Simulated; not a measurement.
# PtNi, PBE with spin-orbit coupling: a self-consistent calculation at fixed positions

Program: an electronic-structure code (development build), plane waves with its own PAW datasets. The cell is a known structure type with other elements put in, then strained and with its atoms displaced. It was generated, and needn't be a real material.

## Input

Lengths are in Å, energies in eV and positions fractional. Keys for the starting density, mixing and convergence are left out.

```yaml
crystal:
  lattice:
    - [2.589866, -0.023294, 0.004934]
    - [-0.023294, 2.702935, 0.104632]
    - [0.006754, 0.143243, 3.580913]
  atoms:
    - { symbol: Pt, position: [0.58097, 0.49328, 0.510791] }
    - { symbol: Ni, position: [0.940537, 0.978835, 0.007146] }
kpoints:
  mp_grid: { grid: [7, 7, 5], shift: [0.0, 0.0, 0.0] }
magnetization:
  noncollinear: true
  spin_orbit: true
scf:
  occupations: { method: fermi_dirac }
hamiltonian:
  pseudopotentials: { kind: paw_fr }
  xc: pbe
basis:
  ecutwfc: 420
```

## Result

- Free energy: -18397.3167 eV per cell, -9198.6584 eV per atom (its zero depends on the PAW datasets)
- Energy extrapolated to zero smearing: -18397.2640 eV per cell
- Valence electrons: 36
- k-points at the start of the run: 123
- Spin: spinor wavefunctions, with every site's spin moment under 0.01 μB

Electrons near each atom are the smooth valence density's integral over a sphere (radii in Å: Pt 1.40, Ni 1.38). The spheres may overlap, only waves up to 11 Å⁻¹ are summed, and the values aren't ionic charges.

| Atom | Electrons |
|---|---|
| Pt 1 | 17.35 |
| Ni 2 | 18.17 |

Long-wave Fourier components of the smooth valence density, as its integral over the cell times exp(-iG·r), in electrons:

| h k l | d, Å | Re | Im |
|---|---|---|---|
| 0 0 1 | 3.573 | 2.23 | 0.19 |
| 0 1 0 | 2.696 | 3.06 | 1.30 |
| 1 0 0 | 2.590 | 3.61 | 9.13 |
| 0 1 1 | 2.239 | 19.0 | 0.81 |
| 1 0 1 | 2.102 | 16.1 | -0.23 |
| 1 0 -1 | 2.092 | 16.1 | 1.49 |
| 0 1 -1 | 2.075 | 17.3 | 2.65 |
| 1 -1 0 | 1.885 | 14.5 | -0.61 |
| 1 1 0 | 1.851 | 13.5 | 2.27 |
| 0 0 2 | 1.786 | 14.5 | -1.54 |
| 1 -1 -1 | 1.703 | 4.58 | 4.70 |
| 1 1 1 | 1.684 | 4.12 | 6.27 |
| 1 -1 1 | 1.633 | 5.06 | 4.09 |
| 1 1 -1 | 1.606 | 3.52 | 5.99 |

This state isn't known to be the ground state.
